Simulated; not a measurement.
# Rh3Nb, HSE06: a self-consistent calculation at fixed positions

Program: an electronic-structure code (development build), plane waves with its own PAW datasets. The cell is a known structure type with other elements put in, at an estimated volume. It was generated, and needn't be a real material.

## Input

Lengths are in Å, energies in eV and positions fractional. Keys for the starting density, mixing and convergence are left out.

```yaml
crystal:
  lattice:
    - [3.78790019, 0.0, 0.0]
    - [0.0, 3.78790019, 0.0]
    - [0.0, 0.0, 3.78790019]
  atoms:
    - { symbol: Rh, position: [0.0, 0.5, 0.5] }
    - { symbol: Rh, position: [0.5, 0.0, 0.5] }
    - { symbol: Rh, position: [0.5, 0.5, 0.0] }
    - { symbol: Nb, position: [0.0, 0.0, 0.0] }
kpoints:
  mp_grid: { grid: [3, 3, 3], shift: [0, 0, 0] }
magnetization:
  spin_polarized: false
scf:
  occupations: { method: fermi_dirac, width: 0.0181 }
hamiltonian:
  pseudopotentials: { kind: paw }
  xc: hse06
basis:
  ecutwfc: 420
```

## Result

The hybrid ran on the mesh above. Its free energy and density were then corrected to a 5×5×5 mesh, by adding the change that a PBE run showed between the two meshes.

- Free energy: -23770.9885 eV per cell, -5942.7471 eV per atom (its zero depends on the PAW datasets)
- Valence electrons: 64
- k-points at the start of the run: 4
- Spin: not polarised

Electrons near each atom are the smooth valence density's integral over a sphere (radii in Å: Rh 1.40, Nb 1.40). The spheres may overlap, only waves up to 11 Å⁻¹ are summed, and the values aren't ionic charges.

| Atom | Electrons |
|---|---|
| Rh 1 | 16.71 |
| Rh 2 | 16.71 |
| Rh 3 | 16.71 |
| Nb 4 | 11.55 |

Long-wave Fourier components of the smooth valence density, as its integral over the cell times exp(-iG·r), in electrons:

| h k l | d, Å | Re | Im |
|---|---|---|---|
| 0 0 1 | 3.788 | -4.26 | 0.00 |
| 0 1 0 | 3.788 | -4.26 | 0.00 |
| 1 0 0 | 3.788 | -4.26 | 0.00 |
| 0 1 1 | 2.678 | -3.80 | 0.00 |
| 0 1 -1 | 2.678 | -3.80 | 0.00 |
| 1 0 1 | 2.678 | -3.80 | 0.00 |
| 1 0 -1 | 2.678 | -3.80 | 0.00 |
| 1 1 0 | 2.678 | -3.80 | 0.00 |
| 1 -1 0 | 2.678 | -3.80 | 0.00 |
| 1 1 1 | 2.187 | 26.9 | 0.00 |
| 1 1 -1 | 2.187 | 26.9 | 0.00 |
| 1 -1 1 | 2.187 | 26.9 | 0.00 |
| 1 -1 -1 | 2.187 | 26.9 | 0.00 |
| 0 0 2 | 1.894 | 21.5 | 0.00 |

This state isn't known to be the ground state.
